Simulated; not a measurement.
# Al2AgTe4, PBE: a self-consistent calculation at fixed positions

Program: an electronic-structure code (development build), plane waves with its own PAW datasets. The cell is a crystal's, with a point defect. It was generated, and needn't be a real material.

## Input

Lengths are in Å, energies in eV and positions fractional. Keys for the starting density, mixing and convergence are left out.

```yaml
crystal:
  lattice:
    - [0.314899, 6.140236, 0.117404]
    - [6.242604, 0.314899, 0.072291]
    - [3.205128, 3.108, -6.220496]
  atoms:
    - { symbol: Al, position: [0.500857, 0.505492, 0.993575] }
    - { symbol: Ag, position: [0.017859, 0.004333, 0.004061] }
    - { symbol: Al, position: [0.750587, 0.255247, 0.494779] }
    - { symbol: Te, position: [0.375998, 0.371422, 0.737412] }
    - { symbol: Te, position: [0.608298, 0.112371, 0.262342] }
    - { symbol: Te, position: [0.872937, 0.869158, 0.761509] }
    - { symbol: Te, position: [0.122329, 0.622918, 0.248128] }
kpoints:
  mp_grid: { grid: [3, 3, 3], shift: [0.0, 0.5, 0.0] }
magnetization:
  spin_polarized: false
scf:
  occupations: { method: fermi_dirac, width: 0.118 }
  lower_state_search: "off"
hamiltonian:
  pseudopotentials: { kind: paw }
  xc: pbe
basis:
  ecutwfc: 420
```

## Result

- Free energy: -36586.9947 eV per cell, -5226.7135 eV per atom (its zero depends on the PAW datasets)
- Energy extrapolated to zero smearing: -36586.8945 eV per cell
- Valence electrons: 89
- k-points at the start of the run: 14
- Spin: not polarised

Electrons near each atom are the smooth valence density's integral over a sphere (radii in Å: Al 1.40, Ag 1.40, Te 1.40). The spheres may overlap, only waves up to 11 Å⁻¹ are summed, and the values aren't ionic charges.

| Atom | Electrons |
|---|---|
| Al 1 | 1.91 |
| Ag 2 | 18.16 |
| Al 3 | 1.96 |
| Te 4 | 14.13 |
| Te 5 | 14.12 |
| Te 6 | 14.09 |
| Te 7 | 14.17 |

Long-wave Fourier components of the smooth valence density, as its integral over the cell times exp(-iG·r), in electrons:

| h k l | d, Å | Re | Im |
|---|---|---|---|
| 0 0 1 | 6.311 | 16.1 | -0.48 |
| 0 1 0 | 5.623 | 15.3 | -1.36 |
| 1 0 0 | 5.582 | 13.8 | -0.84 |
| 0 1 1 | 5.533 | 15.9 | 2.38 |
| 1 0 1 | 5.425 | 16.0 | -2.76 |
| 1 1 1 | 4.597 | 15.4 | -1.66 |
| 1 -1 0 | 4.155 | 15.0 | -2.26 |
| 1 1 0 | 3.793 | 13.2 | 42.5 |
| 1 1 2 | 3.643 | 17.5 | -46.0 |
| 1 0 -1 | 3.526 | 15.9 | -1.77 |
| 0 1 -1 | 3.518 | 13.2 | 3.04 |
| 1 -1 -1 | 3.488 | 15.8 | -43.0 |
| 1 -1 1 | 3.453 | 16.1 | 40.5 |
| 0 1 2 | 3.452 | 11.7 | 1.16 |

This state isn't known to be the ground state.
